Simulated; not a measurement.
# Pb2F2Cl2, PBE: a self-consistent calculation at fixed positions

Program: an electronic-structure code (development build), plane waves with its own PAW datasets. The cell is strained, with displaced atoms. It was generated, and needn't be a real material.

## Input

Lengths are in Å, energies in eV and positions fractional. Keys for the starting density, mixing and convergence are left out.

```yaml
crystal:
  lattice:
    - [4.098182, -0.005901, 0.003755]
    - [-0.005901, 4.107392, -0.004467]
    - [0.006619, -0.007874, 7.18197]
  atoms:
    - { symbol: Pb, position: [0.031958, 0.47419, 0.182024] }
    - { symbol: Pb, position: [0.505565, 0.965435, 0.767011] }
    - { symbol: F, position: [0.924308, 0.546034, 0.648125] }
    - { symbol: F, position: [0.473057, 0.036375, 0.351307] }
    - { symbol: Cl, position: [0.051961, 0.031981, 0.019199] }
    - { symbol: Cl, position: [0.51911, 0.505805, 0.969133] }
kpoints:
  mp_grid: { grid: [5, 5, 3], shift: [0.5, 0.0, 0.5] }
magnetization:
  spin_polarized: false
scf:
  occupations: { method: fermi_dirac }
  lower_state_search: "off"
hamiltonian:
  pseudopotentials: { kind: paw }
  xc: pbe
basis:
  ecutwfc: 420
```

## Result

- Free energy: -27586.9342 eV per cell, -4597.8224 eV per atom (its zero depends on the PAW datasets)
- Energy extrapolated to zero smearing: -27586.9342 eV per cell
- Valence electrons: 56
- k-points at the start of the run: 38
- Spin: not polarised

Electrons near each atom are the smooth valence density's integral over a sphere (radii in Å: Pb 1.40, F 0.96, Cl 1.28). The spheres may overlap, only waves up to 11 Å⁻¹ are summed, and the values aren't ionic charges.

| Atom | Electrons |
|---|---|
| Pb 1 | 12.24 |
| Pb 2 | 11.95 |
| F 3 | 6.61 |
| F 4 | 6.61 |
| Cl 5 | 6.65 |
| Cl 6 | 6.54 |

Long-wave Fourier components of the smooth valence density, as its integral over the cell times exp(-iG·r), in electrons:

| h k l | d, Å | Re | Im |
|---|---|---|---|
| 0 0 1 | 7.182 | 10.3 | 1.38 |
| 0 1 0 | 4.107 | -0.10 | 0.11 |
| 1 0 0 | 4.098 | -0.99 | -0.72 |
| 0 0 2 | 3.591 | -9.46 | -4.04 |
| 0 1 -1 | 3.569 | 2.94 | -6.84 |
| 1 0 1 | 3.562 | -2.37 | -11.2 |
| 0 1 1 | 3.562 | -8.33 | 4.25 |
| 1 0 -1 | 3.557 | 7.91 | 6.01 |
| 1 -1 0 | 2.905 | -16.0 | -2.30 |
| 1 1 0 | 2.897 | -18.9 | -3.90 |
| 0 1 -2 | 2.706 | -3.23 | -15.4 |
| 1 0 2 | 2.703 | 4.09 | -17.9 |
| 0 1 2 | 2.700 | -0.75 | 12.8 |
| 1 0 -2 | 2.698 | 0.68 | 17.1 |

This state isn't known to be the ground state.
